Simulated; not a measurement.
# Bi2Br4Pt2S2, BLYP: a self-consistent calculation at fixed positions

Program: an electronic-structure code (development build), plane waves with its own PAW datasets. The cell is a known structure type with other elements put in, at an estimated volume. It was generated, and needn't be a real material.

## Input

Lengths are in Å, energies in eV and positions fractional. Keys for the starting density, mixing and convergence are left out.

```yaml
crystal:
  lattice:
    - [4.108975, 0.0, 0.0]
    - [2.054488, -6.618462, 0.0]
    - [0.0, 0.0, -8.900191]
  atoms:
    - { symbol: Bi, position: [0.2997, 0.4006, 0.75] }
    - { symbol: Bi, position: [0.7003, 0.5994, 0.25] }
    - { symbol: Br, position: [0.35239, 0.29522, 0.43825] }
    - { symbol: Br, position: [0.64761, 0.70478, 0.93825] }
    - { symbol: Br, position: [0.64761, 0.70478, 0.56175] }
    - { symbol: Br, position: [0.35239, 0.29522, 0.06175] }
    - { symbol: Pt, position: [0.0, 0.0, 0.5] }
    - { symbol: Pt, position: [0.0, 0.0, 0.0] }
    - { symbol: S, position: [0.93727, 0.12546, 0.75] }
    - { symbol: S, position: [0.06273, 0.87454, 0.25] }
kpoints:
  mp_grid: { grid: [5, 3, 2], shift: [0.0, 0.5, 0.5] }
magnetization:
  spin_polarized: false
scf:
  occupations: { method: gaussian, width: 0.0802 }
  lower_state_search: "off"
hamiltonian:
  pseudopotentials: { kind: paw }
  xc: blyp
basis:
  ecutwfc: 420
```

## Result

- Free energy: -62942.6772 eV per cell, -6294.2677 eV per atom (its zero depends on the PAW datasets)
- Energy extrapolated to zero smearing: -62942.6699 eV per cell
- Valence electrons: 106
- k-points at the start of the run: 8
- Spin: not polarised

Electrons near each atom are the smooth valence density's integral over a sphere (radii in Å: Bi 1.40, Br 1.40, Pt 1.40, S 1.32). The spheres may overlap, only waves up to 11 Å⁻¹ are summed, and the values aren't ionic charges.

| Atom | Electrons |
|---|---|
| Bi 1 | 12.66 |
| Bi 2 | 12.66 |
| Br 3 | 6.07 |
| Br 4 | 6.07 |
| Br 5 | 6.07 |
| Br 6 | 6.07 |
| Pt 7 | 16.90 |
| Pt 8 | 16.90 |
| S 9 | 5.44 |
| S 10 | 5.44 |

Long-wave Fourier components of the smooth valence density, as its integral over the cell times exp(-iG·r), in electrons:

| h k l | d, Å | Re | Im |
|---|---|---|---|
| 0 1 0 | 6.619 | 12.2 | 0.00 |
| 0 1 1 | 5.311 | 12.5 | 0.00 |
| 0 1 -1 | 5.311 | -12.5 | 0.00 |
| 0 0 2 | 4.450 | 12.1 | 0.00 |
| 1 0 0 | 3.924 | 17.3 | 0.00 |
| 1 1 0 | 3.924 | 17.3 | 0.00 |
| 0 1 2 | 3.693 | 32.9 | 0.00 |
| 0 1 -2 | 3.693 | 32.9 | 0.00 |
| 1 0 1 | 3.591 | 10.4 | 0.00 |
| 1 0 -1 | 3.591 | -10.4 | 0.00 |
| 1 1 1 | 3.591 | -10.4 | 0.00 |
| 1 1 -1 | 3.591 | 10.4 | 0.00 |
| 0 2 0 | 3.309 | 17.7 | 0.00 |
| 0 2 1 | 3.102 | -7.44 | 0.00 |

This state isn't known to be the ground state.
